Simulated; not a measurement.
# Ni2Te2, PBEsol: a self-consistent calculation at fixed positions

Program: an electronic-structure code (development build), plane waves with its own PAW datasets. The cell is a known structure type with other elements put in, at an estimated volume. It was generated, and needn't be a real material.

## Input

Lengths are in Å, energies in eV and positions fractional. Keys for the starting density, mixing and convergence are left out.

```yaml
crystal:
  lattice:
    - [2.8183994, 2.8183994, 0.0]
    - [-2.8183994, 2.8183994, 0.0]
    - [0.0, 0.0, 5.6367988]
  atoms:
    - { symbol: Ni, position: [0.0, 0.0, 0.0], spin: 2.0 }
    - { symbol: Ni, position: [0.5, 0.5, 0.5], spin: 2.0 }
    - { symbol: Te, position: [0.0, 0.0, 0.5] }
    - { symbol: Te, position: [0.5, 0.5, 0.0] }
kpoints:
  mp_grid: { grid: [5, 5, 3], shift: [0.5, 0.5, 0.0] }
magnetization:
  spin_polarized: true
scf:
  occupations: { method: fermi_dirac }
hamiltonian:
  pseudopotentials: { kind: paw }
  xc: pbesol
basis:
  ecutwfc: 420
```

## Result

- Free energy: -25412.3506 eV per cell, -6353.0876 eV per atom (its zero depends on the PAW datasets)
- Energy extrapolated to zero smearing: -25412.2807 eV per cell
- Valence electrons: 68
- k-points at the start of the run: 12
- Spin: collinear, with every site's spin moment under 0.01 μB

Electrons near each atom are the smooth valence density's integral over a sphere (radii in Å: Ni 1.38, Te 1.40). The spheres may overlap, only waves up to 11 Å⁻¹ are summed, and the values aren't ionic charges.

| Atom | Electrons |
|---|---|
| Ni 1 | 17.22 |
| Ni 2 | 17.22 |
| Te 3 | 14.01 |
| Te 4 | 14.01 |

Long-wave Fourier components of the smooth valence density, as the integral over the cell of the density times exp(-iG·r), in electrons:

| h k l | d, Å | Re | Im |
|---|---|---|---|
| 0 1 1 | 3.254 | 8.22 | 0.00 |
| 0 1 -1 | 3.254 | 8.22 | 0.00 |
| 1 0 1 | 3.254 | 8.22 | 0.00 |
| 1 0 -1 | 3.254 | 8.22 | 0.00 |
| 0 0 2 | 2.818 | 43.9 | 0.00 |
| 1 1 0 | 2.818 | 43.9 | 0.00 |
| 1 -1 0 | 2.818 | 43.9 | 0.00 |
| 0 2 0 | 1.993 | 32.9 | 0.00 |
| 1 1 2 | 1.993 | 32.9 | 0.00 |
| 1 1 -2 | 1.993 | 32.9 | 0.00 |
| 1 -1 2 | 1.993 | 32.9 | 0.00 |
| 1 -1 -2 | 1.993 | 32.9 | 0.00 |
| 2 0 0 | 1.993 | 32.9 | 0.00 |
| 0 1 3 | 1.700 | 8.65 | 0.00 |

This state isn't known to be the ground state.
